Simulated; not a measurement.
# Cs2Se6La2, a composed functional: a self-consistent calculation at fixed positions

Program: an electronic-structure code (development build), plane waves with its own PAW datasets. The cell is a known structure type with other elements put in, at an estimated volume. It was generated, and needn't be a real material.

## Input

Lengths are in Å, energies in eV and positions fractional. Keys for the starting density, mixing and convergence are left out.

```yaml
crystal:
  lattice:
    - [7.733396, 0.0, 0.0]
    - [-3.866698, 6.697319, 0.0]
    - [0.0, 0.0, 6.570082]
  atoms:
    - { symbol: Cs, position: [0.3333, 0.6667, 0.75] }
    - { symbol: Cs, position: [0.6666, 0.3333, 0.25] }
    - { symbol: Se, position: [0.1653, 0.8347, 0.25] }
    - { symbol: Se, position: [0.3306, 0.1653, 0.75] }
    - { symbol: Se, position: [0.1653, 0.3306, 0.25] }
    - { symbol: Se, position: [0.8347, 0.1653, 0.75] }
    - { symbol: Se, position: [0.6694, 0.8347, 0.25] }
    - { symbol: Se, position: [0.8347, 0.6694, 0.75] }
    - { symbol: La, position: [0.0, 0.0, 0.0] }
    - { symbol: La, position: [0.0, 0.0, 0.5] }
kpoints:
  mp_grid: { grid: [2, 2, 2], shift: [0, 0, 0] }
magnetization:
  spin_polarized: false
scf:
  occupations: { method: fermi_dirac }
hamiltonian:
  pseudopotentials: { kind: paw }
  xc:
    exchange: hjs_pbesol
    correlation: pbesol
    exx: { coeff: 0.282, omega: 0.224 }
total_charge: 1
basis:
  ecutwfc: 420
```

## Result

The hybrid ran on the mesh above. Its free energy and density were then corrected to a 3×3×3 mesh, by adding the change that a PBEsol run showed between the two meshes.

- Free energy: -56274.2566 eV per cell, -5627.4257 eV per atom (its zero depends on the PAW datasets)
- Valence electrons: 135
- k-points at the start of the run: 6
- Spin: not polarised

Electrons near each atom are the smooth valence density's integral over a sphere (radii in Å: Cs 1.40, Se 1.40, La 1.40). The spheres may overlap, only waves up to 11 Å⁻¹ are summed, and the values aren't ionic charges.

| Atom | Electrons |
|---|---|
| Cs 1 | 6.66 |
| Cs 2 | 6.66 |
| Se 3 | 14.90 |
| Se 4 | 14.90 |
| Se 5 | 14.90 |
| Se 6 | 14.90 |
| Se 7 | 14.90 |
| Se 8 | 14.90 |
| La 9 | 8.46 |
| La 10 | 8.46 |

Long-wave Fourier components of the smooth valence density, as its integral over the cell times exp(-iG·r), in electrons:

| h k l | d, Å | Re | Im |
|---|---|---|---|
| 0 1 0 | 6.697 | 25.9 | 0.00 |
| 1 0 0 | 6.697 | 25.9 | 0.00 |
| 1 -1 0 | 6.697 | 25.9 | 0.00 |
| 0 1 1 | 4.690 | 13.3 | 0.00 |
| 0 1 -1 | 4.690 | -13.3 | 0.00 |
| 1 0 1 | 4.690 | -13.3 | 0.00 |
| 1 0 -1 | 4.690 | 13.3 | 0.00 |
| 1 -1 1 | 4.690 | 13.3 | 0.00 |
| 1 -1 -1 | 4.690 | -13.3 | 0.00 |
| 1 1 0 | 3.867 | -4.63 | 0.00 |
| 1 -2 0 | 3.867 | -4.63 | 0.00 |
| 2 -1 0 | 3.867 | -4.63 | 0.01 |
| 0 2 0 | 3.349 | -28.9 | 0.00 |
| 2 0 0 | 3.349 | -28.9 | 0.00 |

This state isn't known to be the ground state.
